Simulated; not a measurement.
# TbSe, r2SCAN: a self-consistent calculation at fixed positions

Program: an electronic-structure code (development build), plane waves with its own PAW datasets. The cell is a known structure type with other elements put in, at an estimated volume. It was generated, and needn't be a real material.

## Input

Lengths are in Å, energies in eV and positions fractional. Keys for the starting density, mixing and convergence are left out.

```yaml
crystal:
  lattice:
    - [0.0, 2.972394, 2.972394]
    - [2.972394, 0.0, 2.972394]
    - [2.972394, 2.972394, 0.0]
  atoms:
    - { symbol: Tb, position: [0.0, 0.0, 0.0] }
    - { symbol: Se, position: [0.5, 0.5, 0.5] }
kpoints:
  mp_grid: { grid: [5, 5, 5], shift: [0.0, 0.0, 0.0] }
magnetization:
  spin_polarized: false
scf:
  occupations: { method: gaussian, width: 0.0704 }
  lower_state_search: standard
hamiltonian:
  pseudopotentials: { kind: paw }
  xc: r2scan
basis:
  ecutwfc: 500
```

## Result

- Free energy: -15433.8371 eV per cell, -7716.9185 eV per atom (its zero depends on the PAW datasets)
- Energy extrapolated to zero smearing: -15433.8264 eV per cell
- Valence electrons: 35
- k-points at the start of the run: 63 (the crystal's symmetry wasn't imposed)
- Spin: not polarised

Electrons near each atom are the smooth valence density's integral over a sphere (radii in Å: Tb 1.40, Se 1.40). The spheres may overlap, only waves up to 11 Å⁻¹ are summed, and the values aren't ionic charges.

| Atom | Electrons |
|---|---|
| Tb 1 | 16.80 |
| Se 2 | 15.26 |

Long-wave Fourier components of the smooth valence density, as its integral over the cell times exp(-iG·r), in electrons:

| h k l | d, Å | Re | Im |
|---|---|---|---|
| 0 1 0 | 3.432 | 0.89 | 0.00 |
| 1 0 0 | 3.432 | 0.89 | 0.00 |
| 0 0 1 | 3.432 | 0.89 | 0.00 |
| 1 1 1 | 3.432 | 0.89 | 0.00 |
| 0 1 1 | 2.972 | 22.4 | 0.00 |
| 1 0 1 | 2.972 | 22.4 | 0.00 |
| 1 1 0 | 2.972 | 22.4 | 0.00 |
| 0 1 -1 | 2.102 | 16.4 | 0.00 |
| 1 0 -1 | 2.102 | 16.4 | 0.00 |
| 1 1 2 | 2.102 | 16.4 | 0.00 |
| 1 2 1 | 2.102 | 16.4 | 0.00 |
| 1 -1 0 | 2.102 | 16.4 | 0.00 |
| 2 1 1 | 2.102 | 16.4 | 0.00 |
| 0 2 1 | 1.792 | -0.23 | 0.00 |

This state isn't known to be the ground state.
